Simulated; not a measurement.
# K4HgP2, a composed functional: a self-consistent calculation at fixed positions

Program: an electronic-structure code (development build), plane waves with its own PAW datasets. The cell is a slab in vacuum. It was generated, and needn't be a real material.

## Input

Lengths are in Å, energies in eV and positions fractional. Keys for the starting density, mixing and convergence are left out.

```yaml
crystal:
  lattice:
    - [9.562193, 0.0, 0.0]
    - [1.735588, 9.371863, 0.0]
    - [0.0, 0.0, 14.861366]
  atoms:
    - { symbol: K, position: [0.07083, 0.919458, 0.160921] }
    - { symbol: K, position: [0.781258, 0.323285, 0.110066] }
    - { symbol: Hg, position: [0.940659, 0.630789, 0.147304] }
    - { symbol: P, position: [0.178239, 0.564913, 0.166522] }
    - { symbol: P, position: [0.704345, 0.662612, 0.090041] }
    - { symbol: K, position: [0.594195, 0.014163, 0.068858] }
    - { symbol: K, position: [0.364551, 0.710429, 0.027409] }
kpoints:
  mp_grid: { grid: [2, 2, 1], shift: [0.5, 0.5, 0.0] }
magnetization:
  spin_polarized: false
scf:
  occupations: { method: gaussian, width: 0.014 }
  lower_state_search: "off"
hamiltonian:
  pseudopotentials: { kind: paw }
  xc: { exchange: { rpbe: 0.59, b88: 0.41 }, correlation: pbesol }
basis:
  ecutwfc: 420
```

## Result

- Free energy: -21557.7384 eV per cell, -3079.6769 eV per atom (its zero depends on the PAW datasets)
- Energy extrapolated to zero smearing: -21557.7362 eV per cell
- Valence electrons: 66
- k-points at the start of the run: 2
- Spin: not polarised

Electrons near each atom are the smooth valence density's integral over a sphere (radii in Å: K 1.40, Hg 1.40, P 1.39). The spheres may overlap, only waves up to 11 Å⁻¹ are summed, and the values aren't ionic charges.

| Atom | Electrons |
|---|---|
| K 1 | 7.82 |
| K 2 | 7.81 |
| Hg 3 | 18.81 |
| P 4 | 4.38 |
| P 5 | 4.30 |
| K 6 | 7.81 |
| K 7 | 7.82 |

Long-wave Fourier components of the smooth valence density, as its integral over the cell times exp(-iG·r), in electrons:

| h k l | d, Å | Re | Im |
|---|---|---|---|
| 0 0 1 | 14.861 | 46.0 | -40.6 |
| 1 0 0 | 9.402 | 15.2 | 10.1 |
| 0 1 0 | 9.372 | -10.5 | 23.9 |
| 1 0 1 | 7.946 | 11.2 | -9.99 |
| 1 0 -1 | 7.946 | -2.72 | 26.2 |
| 0 1 1 | 7.927 | 8.88 | 24.6 |
| 0 1 -1 | 7.927 | -20.1 | 7.37 |
| 0 0 2 | 7.431 | 5.13 | -49.1 |
| 1 1 0 | 7.339 | -5.15 | 6.26 |
| 1 1 1 | 6.581 | 4.73 | 7.48 |
| 1 1 -1 | 6.581 | -9.57 | -3.98 |
| 1 -1 0 | 6.105 | -18.9 | -12.9 |
| 1 0 2 | 5.830 | -4.99 | -15.1 |
| 1 0 -2 | 5.830 | -28.7 | 19.1 |

This state isn't known to be the ground state.
